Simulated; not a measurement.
# FeHf2, PBE0: a self-consistent calculation at fixed positions

Program: an electronic-structure code (development build), plane waves with its own PAW datasets. The cell is a known structure type with other elements put in, at an estimated volume. It was generated, and needn't be a real material.

## Input

Lengths are in Å, energies in eV and positions fractional. Keys for the starting density, mixing and convergence are left out.

```yaml
crystal:
  lattice:
    - [0.0, 3.21142594, 0.0]
    - [3.21142594, 0.0, 0.0]
    - [1.60571347, 1.60571347, -5.46317816]
  atoms:
    - { symbol: Fe, position: [0.0, 0.0, 0.0], spin: 4.0 }
    - { symbol: Hf, position: [0.33, 0.33, 0.34] }
    - { symbol: Hf, position: [0.67, 0.67, 0.66] }
kpoints:
  mp_grid: { grid: [4, 4, 2], shift: [0, 0, 0] }
magnetization:
  spin_polarized: true
scf:
  occupations: { method: fermi_dirac }
hamiltonian:
  pseudopotentials: { kind: paw }
  xc: pbe0
basis:
  ecutwfc: 420
```

## Result

The hybrid ran on the mesh above. Its free energy and density were then corrected to a 6×6×4 mesh, by adding the change that a PBE run showed between the two meshes.

- Free energy: -35917.2267 eV per cell, -11972.4089 eV per atom (its zero depends on the PAW datasets)
- Valence electrons: 68
- Spin: collinear
- Total spin moment of the cell: about 2.6 μB

Electrons near each atom are the smooth valence density's integral over a sphere (radii in Å: Fe 1.40, Hf 1.40). The spheres may overlap, only waves up to 11 Å⁻¹ are summed, and the values aren't ionic charges. The spin moments are the program's own, from other spheres that don't overlap.

| Atom | Electrons | Spin moment, μB |
|---|---|---|
| Fe 1 | 15.38 | 3.02 |
| Hf 2 | 24.12 | -0.10 |
| Hf 3 | 24.12 | -0.10 |

Long-wave Fourier components of the smooth valence density, as the integral over the cell of the density times exp(-iG·r), in electrons:

| h k l | d, Å | Re | Im |
|---|---|---|---|
| 0 0 1 | 5.463 | -10.0 | 0.00 |
| 0 1 0 | 3.081 | -5.37 | 0.00 |
| 0 1 1 | 3.081 | -5.42 | 0.00 |
| 1 0 0 | 3.081 | -5.37 | 0.00 |
| 1 0 1 | 3.081 | -5.40 | 0.00 |
| 0 0 2 | 2.732 | -2.97 | 0.00 |
| 0 1 2 | 2.409 | 39.0 | 0.00 |
| 0 1 -1 | 2.409 | 39.1 | 0.00 |
| 1 0 2 | 2.409 | 39.1 | 0.00 |
| 1 0 -1 | 2.409 | 39.1 | 0.00 |
| 1 1 1 | 2.271 | 37.1 | 0.00 |
| 1 -1 0 | 2.271 | 37.1 | 0.00 |
| 1 1 0 | 2.097 | -4.89 | 0.00 |
| 1 1 2 | 2.097 | -4.84 | 0.00 |

A later search on this cell and these settings reached a state 1.6 meV per atom lower, so the state above isn't the ground state. The atoms' spin moments are those before the correction to the finer mesh.
